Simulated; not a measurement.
# Ba4Sb2S8, r2SCAN: a self-consistent calculation at fixed positions

Program: an electronic-structure code (development build), plane waves with its own PAW datasets. The cell is a known structure type with other elements put in, then strained and with its atoms displaced. It was generated, and needn't be a real material.

## Input

Lengths are in Å, energies in eV and positions fractional. Keys for the starting density, mixing and convergence are left out.

```yaml
crystal:
  lattice:
    - [6.742183, 0.163206, 0.010603]
    - [0.165493, 7.086977, 0.014501]
    - [-2.884977, -0.052437, 8.339634]
  atoms:
    - { symbol: Ba, position: [0.278313, 0.249493, 0.069084] }
    - { symbol: Ba, position: [0.71165, 0.76488, 0.916352] }
    - { symbol: Ba, position: [0.211409, 0.24578, 0.538808] }
    - { symbol: Ba, position: [0.790061, 0.750028, 0.449219] }
    - { symbol: Sb, position: [0.794681, 0.263688, 0.711604] }
    - { symbol: Sb, position: [0.215223, 0.752214, 0.293015] }
    - { symbol: S, position: [0.638142, 0.25364, 0.433398] }
    - { symbol: S, position: [0.370861, 0.751048, 0.564662] }
    - { symbol: S, position: [0.995944, 0.491993, 0.227119] }
    - { symbol: S, position: [0.014752, 0.981809, 0.776365] }
    - { symbol: S, position: [0.014943, 0.513738, 0.774444] }
    - { symbol: S, position: [0.001006, 0.017807, 0.230527] }
    - { symbol: S, position: [0.592952, 0.25204, 0.866485] }
    - { symbol: S, position: [0.418671, 0.744577, 0.13438] }
kpoints:
  mp_grid: { grid: [3, 3, 2], shift: [0.0, 0.0, 0.0] }
magnetization:
  spin_polarized: false
scf:
  occupations: { method: fermi_dirac }
  lower_state_search: "off"
hamiltonian:
  pseudopotentials: { kind: paw }
  xc: r2scan
total_charge: -1
basis:
  ecutwfc: 500
```

## Result

- Free energy: -44111.7736 eV per cell, -3150.8410 eV per atom (its zero depends on the PAW datasets)
- Energy extrapolated to zero smearing: -44111.6855 eV per cell
- Valence electrons: 119
- k-points at the start of the run: 10
- Spin: not polarised

Electrons near each atom are the smooth valence density's integral over a sphere (radii in Å: Ba 1.40, Sb 1.40, S 1.32). The spheres may overlap, only waves up to 11 Å⁻¹ are summed, and the values aren't ionic charges.

| Atom | Electrons |
|---|---|
| Ba 1 | 7.36 |
| Ba 2 | 7.35 |
| Ba 3 | 7.36 |
| Ba 4 | 7.36 |
| Sb 5 | 13.60 |
| Sb 6 | 13.64 |
| S 7 | 5.41 |
| S 8 | 5.46 |
| S 9 | 5.45 |
| S 10 | 5.41 |
| S 11 | 5.47 |
| S 12 | 5.49 |
| S 13 | 5.52 |
| S 14 | 5.50 |

Long-wave Fourier components of the smooth valence density, as its integral over the cell times exp(-iG·r), in electrons:

| h k l | d, Å | Re | Im |
|---|---|---|---|
| 0 0 1 | 8.344 | -7.69 | 0.05 |
| 0 1 0 | 7.081 | -0.37 | 0.19 |
| 1 0 0 | 6.370 | 11.8 | -0.65 |
| 1 0 -1 | 6.112 | 22.1 | -0.28 |
| 0 1 1 | 5.410 | 23.2 | -1.17 |
| 0 1 -1 | 5.388 | -22.3 | 0.17 |
| 1 1 0 | 4.849 | 9.96 | -2.14 |
| 1 1 -1 | 4.725 | -11.0 | 1.32 |
| 1 -1 0 | 4.630 | -10.4 | 0.25 |
| 1 -1 -1 | 4.535 | 9.78 | 1.49 |
| 1 0 1 | 4.417 | -26.3 | 0.45 |
| 0 0 2 | 4.172 | -14.8 | 2.29 |
| 1 0 -2 | 4.166 | -10.0 | -1.00 |
| 1 1 1 | 3.807 | -4.13 | 0.41 |

This state isn't known to be the ground state.
